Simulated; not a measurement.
# NGeCa3, PBE: a self-consistent calculation at fixed positions

Program: an electronic-structure code (development build), plane waves with its own PAW datasets. The cell matches entry 1527231 of the Crystallography Open Database, at 0.993 times its volume per atom.

## Input

Lengths are in Å, energies in eV and positions fractional. Keys for the starting density, mixing and convergence are left out.

```yaml
crystal:
  lattice:
    - [4.746135, 0.0, 0.0]
    - [0.0, 4.746135, 0.0]
    - [0.0, 0.0, 4.746135]
  atoms:
    - { symbol: "N", position: [0.5, 0.5, 0.5] }
    - { symbol: Ge, position: [0.0, 0.0, 0.0] }
    - { symbol: Ca, position: [0.0, 0.5, 0.5] }
    - { symbol: Ca, position: [0.5, 0.0, 0.5] }
    - { symbol: Ca, position: [0.5, 0.5, 0.0] }
kpoints:
  mp_grid: { grid: [4, 4, 4], shift: [0.5, 0.5, 0.5] }
magnetization:
  spin_polarized: false
scf:
  occupations: { method: fermi_dirac, width: 0.0211 }
  lower_state_search: "off"
hamiltonian:
  pseudopotentials: { kind: paw }
  xc: pbe
basis:
  ecutwfc: 420
```

## Result

- Free energy: -10133.1309 eV per cell, -2026.6262 eV per atom (its zero depends on the PAW datasets)
- Energy extrapolated to zero smearing: -10133.1228 eV per cell
- Valence electrons: 49
- k-points at the start of the run: 4
- Spin: not polarised

Electrons near each atom are the smooth valence density's integral over a sphere (radii in Å: N 1.02, Ge 1.40, Ca 1.40). The spheres may overlap, only waves up to 11 Å⁻¹ are summed, and the values aren't ionic charges.

| Atom | Electrons |
|---|---|
| N 1 | 4.81 |
| Ge 2 | 12.84 |
| Ca 3 | 8.59 |
| Ca 4 | 8.59 |
| Ca 5 | 8.59 |

Long-wave Fourier components of the smooth valence density, as its integral over the cell times exp(-iG·r), in electrons:

| h k l | d, Å | Re | Im |
|---|---|---|---|
| 0 0 1 | 4.746 | -0.19 | 0.00 |
| 0 1 0 | 4.746 | -0.19 | 0.00 |
| 1 0 0 | 4.746 | -0.19 | 0.00 |
| 0 1 1 | 3.356 | 8.09 | 0.00 |
| 0 1 -1 | 3.356 | 8.09 | 0.00 |
| 1 0 1 | 3.356 | 8.09 | 0.00 |
| 1 0 -1 | 3.356 | 8.09 | 0.00 |
| 1 1 0 | 3.356 | 8.09 | 0.00 |
| 1 -1 0 | 3.356 | 8.09 | 0.00 |
| 1 1 1 | 2.740 | 21.5 | 0.00 |
| 1 1 -1 | 2.740 | 21.5 | 0.00 |
| 1 -1 1 | 2.740 | 21.5 | 0.00 |
| 1 -1 -1 | 2.740 | 21.5 | 0.00 |
| 0 0 2 | 2.373 | 24.5 | 0.00 |

This state isn't known to be the ground state.
